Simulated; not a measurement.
# C6O8, a composed functional: a self-consistent calculation at fixed positions

Program: an electronic-structure code (development build), plane waves with its own PAW datasets. The cell is a known structure type with other elements put in, at an estimated volume. It was generated, and needn't be a real material.

## Input

Lengths are in Å, energies in eV and positions fractional. Keys for the starting density, mixing and convergence are left out.

```yaml
crystal:
  lattice:
    - [0.0, 3.364329, 3.364329]
    - [3.364329, 0.0, 3.364329]
    - [3.364329, 3.364329, 0.0]
  atoms:
    - { symbol: C, position: [0.625, 0.625, 0.625] }
    - { symbol: C, position: [0.125, 0.625, 0.625] }
    - { symbol: C, position: [0.625, 0.625, 0.125] }
    - { symbol: C, position: [0.625, 0.125, 0.625] }
    - { symbol: O, position: [0.3808, 0.3808, 0.3808] }
    - { symbol: O, position: [0.3924, 0.8692, 0.8692] }
    - { symbol: O, position: [0.3808, 0.3808, 0.8576] }
    - { symbol: O, position: [0.8692, 0.3924, 0.8692] }
    - { symbol: O, position: [0.8576, 0.3808, 0.3808] }
    - { symbol: O, position: [0.8692, 0.8692, 0.8692] }
    - { symbol: O, position: [0.3808, 0.8576, 0.3808] }
    - { symbol: O, position: [0.8692, 0.8692, 0.3924] }
    - { symbol: C, position: [0.0, 0.0, 0.0] }
    - { symbol: C, position: [0.25, 0.25, 0.25] }
kpoints:
  mp_grid: { grid: [5, 5, 5], shift: [0.0, 0.0, 0.0] }
magnetization:
  spin_polarized: false
scf:
  occupations: { method: methfessel_paxton, width: 0.1532 }
  lower_state_search: "off"
hamiltonian:
  pseudopotentials: { kind: paw }
  xc: { exchange: rpbe, correlation: none }
basis:
  ecutwfc: 420
```

## Result

- Free energy: -5909.7440 eV per cell, -422.1246 eV per atom (its zero depends on the PAW datasets)
- Energy extrapolated to zero smearing: -5909.7433 eV per cell
- Valence electrons: 72
- k-points at the start of the run: 10
- Spin: not polarised

Electrons near each atom are the smooth valence density's integral over a sphere (radii in Å: C 1.06, O 0.95). The spheres may overlap, only waves up to 11 Å⁻¹ are summed, and the values aren't ionic charges.

| Atom | Electrons |
|---|---|
| C 1 | 4.33 |
| C 2 | 4.33 |
| C 3 | 4.33 |
| C 4 | 4.33 |
| O 5 | 6.00 |
| O 6 | 6.00 |
| O 7 | 6.00 |
| O 8 | 6.00 |
| O 9 | 6.00 |
| O 10 | 6.00 |
| O 11 | 6.00 |
| O 12 | 6.00 |
| C 13 | 4.51 |
| C 14 | 4.51 |

Long-wave Fourier components of the smooth valence density, as its integral over the cell times exp(-iG·r), in electrons:

| h k l | d, Å | Re | Im |
|---|---|---|---|
| 0 1 0 | 3.885 | -2.63 | 2.63 |
| 1 0 0 | 3.885 | -2.63 | 2.63 |
| 1 1 1 | 3.885 | -2.63 | -2.63 |
| 0 0 1 | 3.885 | -2.63 | 2.63 |
| 1 -1 0 | 2.379 | 3.24 | 0.00 |
| 0 1 -1 | 2.379 | 3.24 | 0.00 |
| 1 0 -1 | 2.379 | 3.24 | 0.00 |
| 1 2 1 | 2.379 | 3.24 | 0.00 |
| 2 1 1 | 2.379 | 3.24 | 0.00 |
| 1 1 2 | 2.379 | 3.24 | 0.00 |
| 0 2 1 | 2.029 | 2.58 | 2.58 |
| 2 0 1 | 2.029 | 2.58 | 2.58 |
| 2 2 1 | 2.029 | 2.58 | -2.58 |
| 1 1 -1 | 2.029 | 2.58 | -2.58 |

This state isn't known to be the ground state.
